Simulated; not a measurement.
# Mg4S4, r2SCAN: a self-consistent calculation at fixed positions

Program: an electronic-structure code (development build), plane waves with its own PAW datasets. The cell is disordered. It was generated, and needn't be a real material.

## Input

Lengths are in Å, energies in eV and positions fractional. Keys for the starting density, mixing and convergence are left out.

```yaml
crystal:
  lattice:
    - [4.919761, 0.227072, 0.315965]
    - [0.700567, 5.777907, 0.073728]
    - [-0.114146, 0.649198, 5.471826]
  atoms:
    - { symbol: Mg, position: [0.845941, 0.11546, 0.467936] }
    - { symbol: Mg, position: [0.312763, 0.412549, 0.244408] }
    - { symbol: Mg, position: [0.723521, 0.627198, 0.481508] }
    - { symbol: Mg, position: [0.838675, 0.358878, 0.96461] }
    - { symbol: S, position: [0.07169, 0.740257, 0.797169] }
    - { symbol: S, position: [0.20093, 0.968147, 0.108522] }
    - { symbol: S, position: [0.704993, 0.924474, 0.062561] }
    - { symbol: S, position: [0.364095, 0.364647, 0.735392] }
kpoints:
  mp_grid: { grid: [4, 3, 4], shift: [0.5, 0.5, 0.5] }
magnetization:
  spin_polarized: false
scf:
  occupations: { method: fermi_dirac, width: 0.0105 }
  lower_state_search: "off"
hamiltonian:
  pseudopotentials: { kind: paw }
  xc: r2scan
basis:
  ecutwfc: 500
```

## Result

- Free energy: -11329.8070 eV per cell, -1416.2259 eV per atom (its zero depends on the PAW datasets)
- Energy extrapolated to zero smearing: -11329.8064 eV per cell
- Valence electrons: 64
- k-points at the start of the run: 24
- Spin: not polarised

Electrons near each atom are the smooth valence density's integral over a sphere (radii in Å: Mg 1.40, S 1.32). The spheres may overlap, only waves up to 11 Å⁻¹ are summed, and the values aren't ionic charges.

| Atom | Electrons |
|---|---|
| Mg 1 | 8.85 |
| Mg 2 | 8.82 |
| Mg 3 | 8.87 |
| Mg 4 | 8.93 |
| S 5 | 5.32 |
| S 6 | 5.34 |
| S 7 | 5.31 |
| S 8 | 5.29 |

Long-wave Fourier components of the smooth valence density, as its integral over the cell times exp(-iG·r), in electrons:

| h k l | d, Å | Re | Im |
|---|---|---|---|
| 0 1 0 | 5.697 | -7.06 | -6.66 |
| 0 0 1 | 5.465 | 0.61 | -5.18 |
| 1 0 0 | 4.864 | 5.76 | 9.41 |
| 0 1 1 | 4.206 | -1.89 | -4.46 |
| 1 1 0 | 4.036 | 4.55 | 2.49 |
| 0 1 -1 | 3.725 | 3.33 | -2.17 |
| 1 0 1 | 3.685 | -1.17 | -3.82 |
| 1 0 -1 | 3.584 | 4.81 | -10.6 |
| 1 -1 0 | 3.435 | 6.39 | 3.46 |
| 1 1 1 | 3.429 | 0.67 | -0.65 |
| 1 1 -1 | 3.090 | -2.99 | -2.98 |
| 1 -1 -1 | 2.981 | -18.2 | 2.96 |
| 0 2 0 | 2.849 | 3.29 | 4.17 |
| 1 -1 1 | 2.841 | -4.64 | -10.3 |

This state isn't known to be the ground state.
